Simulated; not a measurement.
# Si4Hf2, HSE06: a self-consistent calculation at fixed positions

Program: an electronic-structure code (development build), plane waves with its own PAW datasets. The cell is a known structure type with other elements put in, at an estimated volume. It was generated, and needn't be a real material.

## Input

Lengths are in Å, energies in eV and positions fractional. Keys for the starting density, mixing and convergence are left out.

```yaml
crystal:
  lattice:
    - [3.806054, 0.0, 0.0]
    - [1.903027, -7.520605, 0.0]
    - [0.0, 0.0, -3.777227]
  atoms:
    - { symbol: Si, position: [0.75, 0.5, 0.75] }
    - { symbol: Si, position: [0.25, 0.5, 0.25] }
    - { symbol: Hf, position: [0.106, 0.788, 0.75] }
    - { symbol: Hf, position: [0.894, 0.212, 0.25] }
    - { symbol: Si, position: [0.441, 0.118, 0.75] }
    - { symbol: Si, position: [0.559, 0.882, 0.25] }
kpoints:
  mp_grid: { grid: [3, 2, 3], shift: [0, 0, 0] }
magnetization:
  spin_polarized: false
scf:
  occupations: { method: fermi_dirac }
hamiltonian:
  pseudopotentials: { kind: paw }
  xc: hse06
basis:
  ecutwfc: 420
```

## Result

The hybrid ran on the mesh above. Its free energy and density were then corrected to a 5×3×5 mesh, by adding the change that a PBE run showed between the two meshes.

- Free energy: -33991.4341 eV per cell, -5665.2390 eV per atom (its zero depends on the PAW datasets)
- Valence electrons: 68
- k-points at the start of the run: 8
- Spin: not polarised

Electrons near each atom are the smooth valence density's integral over a sphere (radii in Å: Si 1.40, Hf 1.40). The spheres may overlap, only waves up to 11 Å⁻¹ are summed, and the values aren't ionic charges.

| Atom | Electrons |
|---|---|
| Si 1 | 3.31 |
| Si 2 | 3.31 |
| Hf 3 | 23.95 |
| Hf 4 | 23.95 |
| Si 5 | 3.42 |
| Si 6 | 3.42 |

Long-wave Fourier components of the smooth valence density, as its integral over the cell times exp(-iG·r), in electrons:

| h k l | d, Å | Re | Im |
|---|---|---|---|
| 0 1 0 | 7.521 | 9.63 | 0.00 |
| 0 2 0 | 3.760 | -31.3 | 0.00 |
| 1 0 0 | 3.690 | 27.5 | 0.00 |
| 1 1 0 | 3.690 | 27.5 | 0.00 |
| 0 1 1 | 3.375 | -34.3 | 0.00 |
| 0 1 -1 | 3.375 | 34.3 | 0.00 |
| 1 2 0 | 3.031 | -15.5 | 0.00 |
| 1 -1 0 | 3.031 | -15.5 | 0.00 |
| 0 2 1 | 2.665 | -13.1 | 0.00 |
| 0 2 -1 | 2.665 | 13.1 | 0.00 |
| 1 0 1 | 2.639 | 18.7 | 0.00 |
| 1 0 -1 | 2.639 | -18.7 | 0.00 |
| 1 1 1 | 2.639 | -18.7 | 0.00 |
| 1 1 -1 | 2.639 | 18.7 | 0.00 |

This state isn't known to be the ground state.
